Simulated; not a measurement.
# CrAs, r2SCAN: a self-consistent calculation at fixed positions

Program: an electronic-structure code (development build), plane waves with its own PAW datasets. The cell is a known structure type with other elements put in, at an estimated volume. It was generated, and needn't be a real material.

## Input

Lengths are in Å, energies in eV and positions fractional. Keys for the starting density, mixing and convergence are left out.

```yaml
crystal:
  lattice:
    - [0.0, 2.81319594, 2.81319594]
    - [2.81319594, 0.0, 2.81319594]
    - [2.81319594, 2.81319594, 0.0]
  atoms:
    - { symbol: Cr, position: [0.0, 0.0, 0.0], spin: 3.0 }
    - { symbol: As, position: [0.25, 0.25, 0.25] }
kpoints:
  mp_grid: { grid: [6, 6, 6], shift: [0.0, 0.0, 0.0] }
magnetization:
  spin_polarized: true
scf:
  occupations: { method: fermi_dirac, width: 0.0398 }
hamiltonian:
  pseudopotentials: { kind: paw }
  xc: r2scan
basis:
  ecutwfc: 500
```

## Result

- Free energy: -8247.3039 eV per cell, -4123.6520 eV per atom (its zero depends on the PAW datasets)
- Energy extrapolated to zero smearing: -8247.3019 eV per cell
- Valence electrons: 29
- k-points at the start of the run: 16
- Spin: collinear
- Total spin moment of the cell: about 3.0 μB

Electrons near each atom are the smooth valence density's integral over a sphere (radii in Å: Cr 1.40, As 1.40). The spheres may overlap, only waves up to 11 Å⁻¹ are summed, and the values aren't ionic charges. The spin moments are the program's own, from other spheres that don't overlap.

| Atom | Electrons | Spin moment, μB |
|---|---|---|
| Cr 1 | 13.24 | 3.05 |
| As 2 | 14.32 | -0.29 |

Long-wave Fourier components of the smooth valence density, as the integral over the cell of the density times exp(-iG·r), in electrons:

| h k l | d, Å | Re | Im |
|---|---|---|---|
| 0 1 0 | 3.248 | 9.80 | -10.6 |
| 1 0 0 | 3.248 | 9.80 | -10.6 |
| 0 0 1 | 3.248 | 9.80 | -10.6 |
| 1 1 1 | 3.248 | 9.80 | 10.6 |
| 0 1 1 | 2.813 | -0.67 | 0.00 |
| 1 0 1 | 2.813 | -0.67 | 0.00 |
| 1 1 0 | 2.813 | -0.67 | 0.00 |
| 0 1 -1 | 1.989 | 13.7 | 0.00 |
| 1 0 -1 | 1.989 | 13.7 | 0.00 |
| 1 1 2 | 1.989 | 13.7 | 0.00 |
| 1 2 1 | 1.989 | 13.7 | 0.00 |
| 1 -1 0 | 1.989 | 13.7 | 0.00 |
| 2 1 1 | 1.989 | 13.7 | 0.00 |
| 0 2 1 | 1.696 | 5.44 | 5.87 |

This state isn't known to be the ground state.
